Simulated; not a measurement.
# BaAlGeH, PBE: a self-consistent calculation at fixed positions

Program: an electronic-structure code (development build), plane waves with its own PAW datasets. The cell matches entry 4302558 of the Crystallography Open Database, at 1.035 times its volume per atom.

## Input

Lengths are in Å, energies in eV and positions fractional. Keys for the starting density, mixing and convergence are left out.

```yaml
crystal:
  lattice:
    - [2.197327, 3.80588, 0.0]
    - [-2.197327, 3.80588, 0.0]
    - [0.0, 0.0, 5.275863]
  atoms:
    - { symbol: Ba, position: [0.0, 0.0, 0.0] }
    - { symbol: Al, position: [0.66667, 0.66666, 0.5395] }
    - { symbol: Ge, position: [0.33333, 0.33334, 0.4551] }
    - { symbol: H, position: [0.66667, 0.66666, 0.8703] }
kpoints:
  mp_grid: { grid: [5, 5, 4], shift: [0.0, 0.0, 0.5] }
magnetization:
  spin_polarized: false
scf:
  occupations: { method: fermi_dirac }
  lower_state_search: "off"
hamiltonian:
  pseudopotentials: { kind: paw }
  xc: pbe
basis:
  ecutwfc: 420
```

## Result

- Free energy: -10800.0049 eV per cell, -2700.0012 eV per atom (its zero depends on the PAW datasets)
- Energy extrapolated to zero smearing: -10800.0041 eV per cell
- Valence electrons: 28
- k-points at the start of the run: 14
- Spin: not polarised

Electrons near each atom are the smooth valence density's integral over a sphere (radii in Å: Ba 1.40, Al 1.40, Ge 1.40, H 0.66). The spheres may overlap, only waves up to 11 Å⁻¹ are summed, and the values aren't ionic charges.

| Atom | Electrons |
|---|---|
| Ba 1 | 7.38 |
| Al 2 | 2.15 |
| Ge 3 | 13.00 |
| H 4 | 0.68 |

Long-wave Fourier components of the smooth valence density, as its integral over the cell times exp(-iG·r), in electrons:

| h k l | d, Å | Re | Im |
|---|---|---|---|
| 0 0 1 | 5.276 | -6.13 | -2.31 |
| 0 1 0 | 3.806 | -1.57 | -7.92 |
| 1 0 0 | 3.806 | -1.57 | -7.92 |
| 1 1 0 | 3.806 | -1.57 | 7.92 |
| 0 1 1 | 3.087 | 5.33 | 9.23 |
| 0 1 -1 | 3.087 | 11.3 | 7.18 |
| 1 1 1 | 3.087 | 11.3 | -7.18 |
| 1 1 -1 | 3.087 | 5.33 | -9.23 |
| 1 0 1 | 3.087 | 5.33 | 9.23 |
| 1 0 -1 | 3.087 | 11.3 | 7.18 |
| 0 0 2 | 2.638 | 10.2 | 5.34 |
| 1 2 0 | 2.197 | 9.75 | 0.00 |
| 1 -1 0 | 2.197 | 9.75 | 0.00 |
| 2 1 0 | 2.197 | 9.75 | 0.00 |

This state isn't known to be the ground state.
